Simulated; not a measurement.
# CaSnB2O6, r2SCAN: a self-consistent calculation at fixed positions

Program: an electronic-structure code (development build), plane waves with its own PAW datasets. The cell is strained, with displaced atoms. It was generated, and needn't be a real material.

## Input

Lengths are in Å, energies in eV and positions fractional. Keys for the starting density, mixing and convergence are left out.

```yaml
crystal:
  lattice:
    - [2.482905, 4.308852, 0.000916]
    - [-2.486069, 4.310679, 0.002993]
    - [-2.487305, 1.439989, 5.489685]
  atoms:
    - { symbol: Ca, position: [0.003521, 0.989372, 0.996132] }
    - { symbol: Sn, position: [0.50696, 0.999651, 0.501006] }
    - { symbol: B, position: [0.220471, 0.544338, 0.712004] }
    - { symbol: B, position: [0.765321, 0.46978, 0.289375] }
    - { symbol: O, position: [0.510009, 0.237139, 0.723568] }
    - { symbol: O, position: [0.293272, 0.76512, 0.736897] }
    - { symbol: O, position: [0.935739, 0.553776, 0.72445] }
    - { symbol: O, position: [0.470305, 0.794745, 0.288471] }
    - { symbol: O, position: [0.731429, 0.227423, 0.29596] }
    - { symbol: O, position: [0.075284, 0.453594, 0.261618] }
kpoints:
  mp_grid: { grid: [4, 5, 4], shift: [0.5, 0.5, 0.5] }
magnetization:
  spin_polarized: false
scf:
  occupations: { method: fermi_dirac }
  lower_state_search: "off"
hamiltonian:
  pseudopotentials: { kind: paw }
  xc: r2scan
basis:
  ecutwfc: 500
```

## Result

- Free energy: -11594.4037 eV per cell, -1159.4404 eV per atom (its zero depends on the PAW datasets)
- Energy extrapolated to zero smearing: -11594.4037 eV per cell
- Valence electrons: 66
- k-points at the start of the run: 40
- Spin: not polarised

Electrons near each atom are the smooth valence density's integral over a sphere (radii in Å: Ca 1.40, Sn 1.40, B 1.15, O 0.95). The spheres may overlap, only waves up to 11 Å⁻¹ are summed, and the values aren't ionic charges.

| Atom | Electrons |
|---|---|
| Ca 1 | 8.42 |
| Sn 2 | 12.54 |
| B 3 | 4.90 |
| B 4 | 4.67 |
| O 5 | 5.84 |
| O 6 | 5.92 |
| O 7 | 5.90 |
| O 8 | 5.81 |
| O 9 | 6.00 |
| O 10 | 5.81 |

Long-wave Fourier components of the smooth valence density, as the integral over the cell of the density times exp(-iG·r), in electrons:

| h k l | d, Å | Re | Im |
|---|---|---|---|
| 0 0 1 | 5.488 | -10.0 | 0.53 |
| 1 1 0 | 4.168 | -3.65 | 0.81 |
| 0 1 1 | 4.167 | -5.78 | 0.14 |
| 1 0 0 | 4.163 | -5.43 | -0.57 |
| 1 1 1 | 3.820 | 6.85 | 0.56 |
| 1 0 -1 | 3.814 | 10.1 | -0.96 |
| 0 1 0 | 3.814 | 6.41 | 0.66 |
| 0 1 2 | 2.977 | 21.9 | 1.49 |
| 1 1 -1 | 2.975 | 20.1 | -0.36 |
| 1 0 1 | 2.974 | 20.4 | -1.99 |
| 0 0 2 | 2.744 | -13.1 | 1.68 |
| 1 1 2 | 2.618 | 1.86 | 2.81 |
| 1 0 -2 | 2.615 | 1.80 | 2.44 |
| 0 1 -1 | 2.614 | 1.71 | 1.40 |

This state isn't known to be the ground state.
